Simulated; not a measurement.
# O3Se2Co2La2, r2SCAN: a self-consistent calculation at fixed positions

Program: an electronic-structure code (development build), plane waves with its own PAW datasets. The cell is strained, with displaced atoms. It was generated, and needn't be a real material.

## Input

Lengths are in Å, energies in eV and positions fractional. Keys for the starting density, mixing and convergence are left out.

```yaml
crystal:
  lattice:
    - [-0.004805, 4.200686, 0.04497]
    - [3.922223, -0.004805, -0.026985]
    - [2.019775, 1.996175, -9.381757]
  atoms:
    - { symbol: O, position: [0.290191, 0.737682, 0.510541] }
    - { symbol: O, position: [0.756086, 0.289053, 0.493034] }
    - { symbol: O, position: [0.506719, 0.49107, 0.984211] }
    - { symbol: Se, position: [0.084343, 0.07718, 0.802707] }
    - { symbol: Se, position: [0.843389, 0.849468, 0.210404] }
    - { symbol: Co, position: [0.002433, 0.512349, 0.003627] }
    - { symbol: Co, position: [0.536061, 0.968015, 0.998847] }
    - { symbol: La, position: [0.655127, 0.67166, 0.635298] }
    - { symbol: La, position: [0.343451, 0.314141, 0.351827] }
kpoints:
  mp_grid: { grid: [5, 5, 2], shift: [0.0, 0.0, 0.5] }
magnetization:
  spin_polarized: false
scf:
  occupations: { method: fermi_dirac, width: 0.0411 }
  lower_state_search: "off"
hamiltonian:
  pseudopotentials: { kind: paw }
  xc: r2scan
basis:
  ecutwfc: 500
```

## Result

- Free energy: -35462.7421 eV per cell, -3940.3047 eV per atom (its zero depends on the PAW datasets)
- Energy extrapolated to zero smearing: -35462.7285 eV per cell
- Valence electrons: 106
- k-points at the start of the run: 25
- Spin: not polarised

Electrons near each atom are the smooth valence density's integral over a sphere (radii in Å: O 0.95, Se 1.40, Co 1.39, La 1.40). The spheres may overlap, only waves up to 11 Å⁻¹ are summed, and the values aren't ionic charges.

| Atom | Electrons |
|---|---|
| O 1 | 5.75 |
| O 2 | 5.71 |
| O 3 | 5.66 |
| Se 4 | 15.05 |
| Se 5 | 15.14 |
| Co 6 | 16.32 |
| Co 7 | 16.58 |
| La 8 | 8.34 |
| La 9 | 8.20 |

Long-wave Fourier components of the smooth valence density, as its integral over the cell times exp(-iG·r), in electrons:

| h k l | d, Å | Re | Im |
|---|---|---|---|
| 0 0 1 | 9.389 | 23.3 | -0.37 |
| 0 0 2 | 4.694 | 20.4 | 1.96 |
| 1 0 0 | 4.118 | 5.49 | 7.64 |
| 1 0 1 | 4.080 | 15.2 | 5.93 |
| 0 1 1 | 3.849 | 11.8 | 6.96 |
| 0 1 0 | 3.829 | 6.51 | 7.87 |
| 1 0 -1 | 3.523 | -4.19 | 0.60 |
| 1 0 2 | 3.453 | -2.83 | 1.57 |
| 0 1 2 | 3.344 | -2.37 | 3.48 |
| 0 1 -1 | 3.304 | -2.95 | 0.80 |
| 0 0 3 | 3.130 | 11.2 | 4.15 |
| 1 -1 0 | 2.870 | 0.84 | 4.08 |
| 1 1 1 | 2.863 | -2.53 | 13.4 |
| 1 0 -2 | 2.830 | -28.4 | -1.62 |

This state isn't known to be the ground state.
